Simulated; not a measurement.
# Ag2P2Ba2, Hartree-Fock: a self-consistent calculation at fixed positions

Program: an electronic-structure code (development build), plane waves with its own PAW datasets. The cell is a known structure type with other elements put in, at an estimated volume. It was generated, and needn't be a real material.

## Input

Lengths are in Å, energies in eV and positions fractional. Keys for the starting density, mixing and convergence are left out.

```yaml
crystal:
  lattice:
    - [2.297108, 3.978703, 0.0]
    - [-2.297108, 3.978703, 0.0]
    - [0.0, 0.0, 8.716377]
  atoms:
    - { symbol: Ag, position: [0.0, 0.0, 0.0] }
    - { symbol: Ag, position: [0.0, 0.0, 0.5] }
    - { symbol: P, position: [0.3333, 0.3334, 0.75] }
    - { symbol: P, position: [0.6666, 0.6667, 0.25] }
    - { symbol: Ba, position: [0.3333, 0.3334, 0.25] }
    - { symbol: Ba, position: [0.6666, 0.6667, 0.75] }
kpoints:
  mp_grid: { grid: [3, 3, 1], shift: [0, 0, 0] }
magnetization:
  spin_polarized: false
scf:
  occupations: { method: fermi_dirac }
hamiltonian:
  pseudopotentials: { kind: paw }
  xc: hf
basis:
  ecutwfc: 420
```

## Result

The hybrid ran on the mesh above. Its free energy and density were then corrected to a 5×5×2 mesh, by adding the change that a PBE run showed between the two meshes.

- Free energy: -28311.5648 eV per cell, -4718.5941 eV per atom (its zero depends on the PAW datasets)
- Valence electrons: 68
- k-points at the start of the run: 4
- Spin: not polarised

Electrons near each atom are the smooth valence density's integral over a sphere (radii in Å: Ag 1.40, P 1.39, Ba 1.40). The spheres may overlap, only waves up to 11 Å⁻¹ are summed, and the values aren't ionic charges.

| Atom | Electrons |
|---|---|
| Ag 1 | 17.83 |
| Ag 2 | 17.83 |
| P 3 | 4.72 |
| P 4 | 4.72 |
| Ba 5 | 7.61 |
| Ba 6 | 7.61 |

Long-wave Fourier components of the smooth valence density, as its integral over the cell times exp(-iG·r), in electrons:

| h k l | d, Å | Re | Im |
|---|---|---|---|
| 0 0 2 | 4.358 | 12.3 | 0.00 |
| 0 1 0 | 3.979 | 21.6 | 0.00 |
| 1 0 0 | 3.979 | 21.6 | 0.00 |
| 1 1 0 | 3.979 | 21.6 | 0.00 |
| 0 1 1 | 3.619 | -3.26 | 0.00 |
| 0 1 -1 | 3.619 | 3.26 | 0.00 |
| 1 0 1 | 3.619 | -3.26 | 0.00 |
| 1 0 -1 | 3.619 | 3.26 | 0.00 |
| 1 1 1 | 3.619 | 3.25 | 0.00 |
| 1 1 -1 | 3.619 | -3.25 | 0.00 |
| 0 1 2 | 2.938 | 30.0 | 0.00 |
| 0 1 -2 | 2.938 | 30.0 | 0.00 |
| 1 0 2 | 2.938 | 30.0 | 0.00 |
| 1 0 -2 | 2.938 | 30.0 | 0.00 |

This state isn't known to be the ground state.
